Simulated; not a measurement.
# Se, ωPBEh: a self-consistent calculation at fixed positions

Program: an electronic-structure code (development build), plane waves with its own PAW datasets. The system is an isolated atom, molecule or cluster in a periodic box.

## Input

Lengths are in Å, energies in eV and positions fractional. Keys for the starting density, mixing and convergence are left out.

```yaml
crystal:
  lattice:
    - [7.893466, 0.0, 0.0]
    - [0.0, 8.467233, 0.0]
    - [0.0, 0.0, 7.938223]
  atoms:
    - { symbol: Se, position: [0.5, 0.5, 0.5], spin: 2.0 }
kpoints:
  mp_grid: { grid: [1, 1, 1], shift: [0, 0, 0] }
magnetization:
  spin_polarized: true
scf:
  occupations: { method: fermi_dirac }
hamiltonian:
  pseudopotentials: { kind: paw }
  xc: wpbeh
basis:
  ecutwfc: 420
```

## Result

- Free energy: -5467.7437 eV per cell, -5467.7437 eV per atom (its zero depends on the PAW datasets)
- Energy extrapolated to zero smearing: -5467.7435 eV per cell
- Valence electrons: 16
- k-points at the start of the run: 1
- Spin: collinear
- Total spin moment of the cell: about 2.0 μB

Electrons near each atom are the smooth valence density's integral over a sphere (radii in Å: Se 1.40). The spheres may overlap, only waves up to 11 Å⁻¹ are summed, and the values aren't ionic charges. The spin moments are the program's own, from other spheres that don't overlap.

| Atom | Electrons | Spin moment, μB |
|---|---|---|
| Se 1 | 14.47 | 2.00 |

Long-wave Fourier components of the smooth valence density, as its integral over the cell times exp(-iG·r), in electrons:

| h k l | d, Å | Re | Im |
|---|---|---|---|
| 0 1 0 | 8.467 | -15.0 | 0.00 |
| 0 0 1 | 7.938 | -15.0 | 0.00 |
| 1 0 0 | 7.894 | -15.0 | 0.00 |
| 0 1 1 | 5.791 | 14.1 | 0.00 |
| 0 1 -1 | 5.791 | 14.1 | 0.00 |
| 1 1 0 | 5.774 | 14.1 | 0.00 |
| 1 -1 0 | 5.774 | 14.1 | 0.00 |
| 1 0 1 | 5.597 | 14.1 | 0.00 |
| 1 0 -1 | 5.597 | 14.1 | 0.00 |
| 1 1 1 | 4.669 | -13.3 | 0.00 |
| 1 1 -1 | 4.669 | -13.3 | 0.00 |
| 1 -1 1 | 4.669 | -13.3 | 0.00 |
| 1 -1 -1 | 4.669 | -13.3 | 0.00 |
| 0 2 0 | 4.234 | 12.5 | 0.00 |

This state isn't known to be the ground state.
